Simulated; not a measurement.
# GaNi2Zr, a composed functional: a self-consistent calculation at fixed positions

Program: an electronic-structure code (development build), plane waves with its own PAW datasets. The cell is a known structure type with other elements put in, at an estimated volume. It was generated, and needn't be a real material.

## Input

Lengths are in Å, energies in eV and positions fractional. Keys for the starting density, mixing and convergence are left out.

```yaml
crystal:
  lattice:
    - [0.0, 3.013718, 3.013718]
    - [3.013718, 0.0, 3.013718]
    - [3.013718, 3.013718, 0.0]
  atoms:
    - { symbol: Ga, position: [0.0, 0.0, 0.0], spin: 0.0 }
    - { symbol: Ni, position: [0.25, 0.25, 0.25], spin: 2.0 }
    - { symbol: Ni, position: [0.75, 0.75, 0.75], spin: 2.0 }
    - { symbol: Zr, position: [0.5, 0.5, 0.5], spin: 0.0 }
kpoints:
  mp_grid: { grid: [5, 5, 5], shift: [0, 0, 0] }
magnetization:
  spin_polarized: true
scf:
  occupations: { method: fermi_dirac }
hamiltonian:
  pseudopotentials: { kind: paw }
  xc: { exchange: pbesol, correlation: pbesol, exx: { coeff: 0.167 } }
basis:
  ecutwfc: 420
```

## Result

- Free energy: -19514.4239 eV per cell, -4878.6060 eV per atom (its zero depends on the PAW datasets)
- Energy extrapolated to zero smearing: -19514.4037 eV per cell
- Valence electrons: 61
- k-points at the start of the run: 10
- Spin: collinear
- Total spin moment of the cell: about 0.9 μB

Electrons near each atom are the smooth valence density's integral over a sphere (radii in Å: Ga 1.40, Ni 1.38, Zr 1.40). The spheres may overlap, only waves up to 11 Å⁻¹ are summed, and the values aren't ionic charges. The spin moments are the program's own, from other spheres that don't overlap.

| Atom | Electrons | Spin moment, μB |
|---|---|---|
| Ga 1 | 12.42 | 0.03 |
| Ni 2 | 17.98 | 0.36 |
| Ni 3 | 17.98 | 0.36 |
| Zr 4 | 10.30 | 0.07 |

Long-wave Fourier components of the smooth valence density, as its integral over the cell times exp(-iG·r), in electrons:

| h k l | d, Å | Re | Im |
|---|---|---|---|
| 0 0 1 | 3.480 | 2.91 | 0.00 |
| 0 1 0 | 3.480 | 2.91 | 0.00 |
| 1 0 0 | 3.480 | 2.91 | 0.00 |
| 1 1 1 | 3.480 | 2.91 | 0.00 |
| 0 1 1 | 3.014 | -12.4 | 0.00 |
| 1 0 1 | 3.014 | -12.4 | 0.00 |
| 1 1 0 | 3.014 | -12.4 | 0.00 |
| 0 1 -1 | 2.131 | 32.8 | 0.00 |
| 1 0 -1 | 2.131 | 32.8 | 0.00 |
| 1 1 2 | 2.131 | 32.8 | 0.00 |
| 1 2 1 | 2.131 | 32.8 | 0.00 |
| 1 -1 0 | 2.131 | 32.8 | 0.00 |
| 2 1 1 | 2.131 | 32.8 | 0.00 |
| 0 1 2 | 1.817 | 3.87 | 0.00 |

This state isn't known to be the ground state.
